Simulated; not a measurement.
# N, PBE: a self-consistent calculation at fixed positions

Program: an electronic-structure code (development build), plane waves with its own PAW datasets. The system is an isolated atom, molecule or cluster in a periodic box.

## Input

Lengths are in Å, energies in eV and positions fractional. Keys for the starting density, mixing and convergence are left out.

```yaml
crystal:
  lattice:
    - [5.878933, 0.0, 0.0]
    - [0.0, 5.697537, 0.0]
    - [0.0, 0.0, 9.714444]
  atoms:
    - { symbol: "N", position: [0.615821, 0.820522, 0.303459] }
kpoints:
  mp_grid: { grid: [1, 1, 1], shift: [0.0, 0.0, 0.0] }
magnetization:
  spin_polarized: false
scf:
  occupations: { method: fermi_dirac }
  lower_state_search: "off"
hamiltonian:
  pseudopotentials: { kind: paw }
  xc: pbe
basis:
  ecutwfc: 420
```

## Result

- Free energy: -376.0027 eV per cell, -376.0027 eV per atom (its zero depends on the PAW datasets)
- Energy extrapolated to zero smearing: -375.7948 eV per cell
- Valence electrons: 5
- k-points at the start of the run: 1
- Spin: not polarised

Electrons near each atom are the smooth valence density's integral over a sphere (radii in Å: N 1.02). The spheres may overlap, only waves up to 11 Å⁻¹ are summed, and the values aren't ionic charges.

| Atom | Electrons |
|---|---|
| N 1 | 3.99 |

Long-wave Fourier components of the smooth valence density, as its integral over the cell times exp(-iG·r), in electrons:

| h k l | d, Å | Re | Im |
|---|---|---|---|
| 0 0 1 | 9.714 | -1.57 | -4.49 |
| 1 0 0 | 5.879 | -3.27 | 2.91 |
| 0 1 0 | 5.697 | 1.86 | 3.92 |
| 1 0 1 | 5.030 | 3.65 | 2.03 |
| 1 0 -1 | 5.030 | -1.60 | -3.86 |
| 0 1 1 | 4.915 | 2.95 | -2.91 |
| 0 1 -1 | 4.915 | -4.12 | 0.44 |
| 0 0 2 | 4.857 | -3.22 | 2.56 |
| 1 1 0 | 4.091 | -3.53 | -1.49 |
| 1 -1 0 | 4.091 | 1.08 | 3.68 |
| 1 1 1 | 3.771 | -0.23 | 3.66 |
| 1 1 -1 | 3.771 | 2.46 | -2.72 |
| 1 -1 1 | 3.771 | 2.98 | -2.13 |
| 1 -1 -1 | 3.771 | -3.66 | -0.19 |

This state isn't known to be the ground state.
